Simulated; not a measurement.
# Ge4Mg2Y4, a composed functional: a self-consistent calculation at fixed positions

Program: an electronic-structure code (development build), plane waves with its own PAW datasets. The cell is disordered. It was generated, and needn't be a real material.

## Input

Lengths are in Å, energies in eV and positions fractional. Keys for the starting density, mixing and convergence are left out.

```yaml
crystal:
  lattice:
    - [5.647271, 0.383469, 0.627673]
    - [-0.688915, 6.063015, -0.524698]
    - [0.417271, 0.771643, 7.043482]
  atoms:
    - { symbol: Ge, position: [0.634625, 0.629371, 0.866167] }
    - { symbol: Ge, position: [0.727799, 0.770836, 0.17272] }
    - { symbol: Ge, position: [0.980192, 0.925623, 0.713379] }
    - { symbol: Ge, position: [0.178012, 0.282303, 0.695107] }
    - { symbol: Mg, position: [0.309317, 0.915458, 0.229971] }
    - { symbol: Mg, position: [0.905403, 0.13713, 0.275537] }
    - { symbol: "Y", position: [0.514491, 0.94836, 0.598959] }
    - { symbol: "Y", position: [0.127756, 0.537106, 0.018773] }
    - { symbol: "Y", position: [0.916855, 0.560695, 0.487694] }
    - { symbol: "Y", position: [0.450096, 0.37642, 0.322205] }
kpoints:
  mp_grid: { grid: [3, 3, 3], shift: [0.0, 0.5, 0.5] }
magnetization:
  spin_polarized: false
scf:
  occupations: { method: fermi_dirac }
  lower_state_search: "off"
hamiltonian:
  pseudopotentials: { kind: paw }
  xc: { exchange: { rpw86: 0.2, slater: 0.8 }, correlation: pbe }
basis:
  ecutwfc: 420
```

## Result

- Free energy: -35590.1109 eV per cell, -3559.0111 eV per atom (its zero depends on the PAW datasets)
- Energy extrapolated to zero smearing: -35589.9897 eV per cell
- Valence electrons: 120
- k-points at the start of the run: 14
- Spin: not polarised

Electrons near each atom are the smooth valence density's integral over a sphere (radii in Å: Ge 1.40, Mg 1.40, Y 1.40). The spheres may overlap, only waves up to 11 Å⁻¹ are summed, and the values aren't ionic charges.

| Atom | Electrons |
|---|---|
| Ge 1 | 12.97 |
| Ge 2 | 13.10 |
| Ge 3 | 12.97 |
| Ge 4 | 13.05 |
| Mg 5 | 9.08 |
| Mg 6 | 9.12 |
| Y 7 | 8.91 |
| Y 8 | 8.95 |
| Y 9 | 9.00 |
| Y 10 | 8.98 |

Long-wave Fourier components of the smooth valence density, as its integral over the cell times exp(-iG·r), in electrons:

| h k l | d, Å | Re | Im |
|---|---|---|---|
| 0 0 1 | 6.986 | -4.75 | 0.01 |
| 0 1 0 | 6.113 | 0.38 | 14.6 |
| 1 0 0 | 5.598 | 8.61 | 4.87 |
| 1 0 1 | 4.800 | 2.62 | 13.0 |
| 0 1 1 | 4.661 | -8.32 | 13.4 |
| 0 1 -1 | 4.543 | -11.7 | 15.9 |
| 1 -1 0 | 4.253 | 25.9 | 6.71 |
| 1 0 -1 | 4.035 | -10.1 | -4.24 |
| 1 1 0 | 4.014 | -18.8 | -8.12 |
| 1 -1 1 | 3.836 | 5.69 | 20.1 |
| 1 1 1 | 3.718 | 3.35 | -9.49 |
| 0 0 2 | 3.493 | -29.0 | -10.4 |
| 1 -1 -1 | 3.459 | 7.42 | -8.86 |
| 1 1 -1 | 3.283 | 0.30 | 2.39 |

This state isn't known to be the ground state.
